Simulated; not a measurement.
# Pt4Eu2, PBE: a self-consistent calculation at fixed positions

Program: an electronic-structure code (development build), plane waves with its own PAW datasets. The cell is strained, with displaced atoms. It was generated, and needn't be a real material.

## Input

Lengths are in Å, energies in eV and positions fractional. Keys for the starting density, mixing and convergence are left out.

```yaml
crystal:
  lattice:
    - [-0.106895, 3.707746, 3.823874]
    - [3.664689, -0.004325, 3.721305]
    - [3.742757, 3.683244, -0.082393]
  atoms:
    - { symbol: Pt, position: [0.622566, 0.637102, 0.622276] }
    - { symbol: Pt, position: [0.124526, 0.633598, 0.616746] }
    - { symbol: Pt, position: [0.641605, 0.619955, 0.124335] }
    - { symbol: Pt, position: [0.626609, 0.13938, 0.622619] }
    - { symbol: Eu, position: [0.010056, 0.998793, 0.994311] }
    - { symbol: Eu, position: [0.249797, 0.222996, 0.253961] }
kpoints:
  mp_grid: { grid: [4, 4, 4], shift: [0.5, 0.5, 0.0] }
magnetization:
  spin_polarized: true
scf:
  occupations: { method: fermi_dirac, width: 0.0251 }
hamiltonian:
  pseudopotentials: { kind: paw }
  xc: pbe
basis:
  ecutwfc: 420
```

## Result

- Free energy: -67629.9384 eV per cell, -11271.6564 eV per atom (its zero depends on the PAW datasets)
- Energy extrapolated to zero smearing: -67629.9314 eV per cell
- Valence electrons: 106
- k-points at the start of the run: 32
- Spin: collinear
- Total spin moment of the cell: about 13.7 μB

Electrons near each atom are the smooth valence density's integral over a sphere (radii in Å: Pt 1.40, Eu 1.40). The spheres may overlap, only waves up to 11 Å⁻¹ are summed, and the values aren't ionic charges. The spin moments are the program's own, from other spheres that don't overlap.

| Atom | Electrons | Spin moment, μB |
|---|---|---|
| Pt 1 | 17.30 | -0.04 |
| Pt 2 | 17.25 | -0.06 |
| Pt 3 | 17.26 | -0.06 |
| Pt 4 | 17.30 | -0.04 |
| Eu 5 | 14.99 | 6.67 |
| Eu 6 | 15.00 | 6.64 |

Long-wave Fourier components of the smooth valence density, as its integral over the cell times exp(-iG·r), in electrons:

| h k l | d, Å | Re | Im |
|---|---|---|---|
| 1 0 0 | 4.424 | -6.20 | 7.43 |
| 0 0 1 | 4.386 | -8.35 | 6.89 |
| 0 1 0 | 4.269 | -4.97 | 7.54 |
| 1 1 1 | 4.262 | -10.0 | -6.42 |
| 1 1 0 | 3.810 | 0.39 | -2.66 |
| 0 1 1 | 3.754 | -0.17 | -1.19 |
| 1 0 1 | 3.697 | 1.06 | -0.11 |
| 1 0 -1 | 2.742 | 17.7 | 0.66 |
| 2 1 1 | 2.660 | 16.8 | -1.78 |
| 0 1 -1 | 2.647 | 16.8 | 0.26 |
| 1 -1 0 | 2.644 | 16.8 | -3.78 |
| 1 1 2 | 2.624 | 16.8 | 1.86 |
| 1 2 1 | 2.611 | 16.6 | 4.46 |
| 2 1 0 | 2.325 | 18.4 | 16.9 |

This state isn't known to be the ground state.
